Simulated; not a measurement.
# Ga4As4, PBE: a self-consistent calculation at fixed positions

Program: an electronic-structure code (development build), plane waves with its own PAW datasets. The cell is disordered. It was generated, and needn't be a real material.

## Input

Lengths are in Å, energies in eV and positions fractional. Keys for the starting density, mixing and convergence are left out.

```yaml
crystal:
  lattice:
    - [6.266505, -0.530681, -0.144246]
    - [0.295673, 4.81928, 1.074642]
    - [0.681, -0.498177, 6.460709]
  atoms:
    - { symbol: Ga, position: [0.612256, 0.990602, 0.538588] }
    - { symbol: Ga, position: [0.127445, 0.945871, 0.956406] }
    - { symbol: Ga, position: [0.370493, 0.501907, 0.788027] }
    - { symbol: Ga, position: [0.439313, 0.569156, 0.296112] }
    - { symbol: As, position: [0.882586, 0.389753, 0.222896] }
    - { symbol: As, position: [0.843414, 0.549004, 0.774116] }
    - { symbol: As, position: [0.618142, 0.040808, 0.987832] }
    - { symbol: As, position: [0.092412, 0.9152, 0.434315] }
kpoints:
  mp_grid: { grid: [3, 4, 3], shift: [0.5, 0.0, 0.5] }
magnetization:
  spin_polarized: false
scf:
  occupations: { method: fermi_dirac }
  lower_state_search: "off"
hamiltonian:
  pseudopotentials: { kind: paw }
  xc: pbe
basis:
  ecutwfc: 420
```

## Result

- Free energy: -34554.1110 eV per cell, -4319.2639 eV per atom (its zero depends on the PAW datasets)
- Energy extrapolated to zero smearing: -34554.0488 eV per cell
- Valence electrons: 112
- k-points at the start of the run: 19
- Spin: not polarised

Electrons near each atom are the smooth valence density's integral over a sphere (radii in Å: Ga 1.40, As 1.40). The spheres may overlap, only waves up to 11 Å⁻¹ are summed, and the values aren't ionic charges.

| Atom | Electrons |
|---|---|
| Ga 1 | 11.65 |
| Ga 2 | 11.61 |
| Ga 3 | 11.64 |
| Ga 4 | 11.61 |
| As 5 | 13.63 |
| As 6 | 13.65 |
| As 7 | 13.68 |
| As 8 | 13.63 |

Long-wave Fourier components of the smooth valence density, as its integral over the cell times exp(-iG·r), in electrons:

| h k l | d, Å | Re | Im |
|---|---|---|---|
| 0 0 1 | 6.417 | 4.74 | 1.82 |
| 1 0 0 | 6.261 | -0.93 | 8.28 |
| 0 1 0 | 4.888 | 1.75 | 8.07 |
| 1 0 1 | 4.705 | -0.76 | -2.11 |
| 1 0 -1 | 4.287 | 1.52 | 6.86 |
| 0 1 1 | 4.205 | -6.98 | -9.11 |
| 1 -1 0 | 3.932 | -9.06 | -3.88 |
| 1 1 0 | 3.778 | 12.7 | -1.05 |
| 0 1 -1 | 3.634 | 3.55 | -6.06 |
| 1 1 1 | 3.533 | -15.1 | -15.3 |
| 1 -1 -1 | 3.450 | -12.0 | -7.48 |
| 1 -1 1 | 3.263 | 0.22 | 1.41 |
| 0 0 2 | 3.208 | -2.27 | 18.8 |
| 2 0 0 | 3.131 | 9.30 | -2.75 |

This state isn't known to be the ground state.
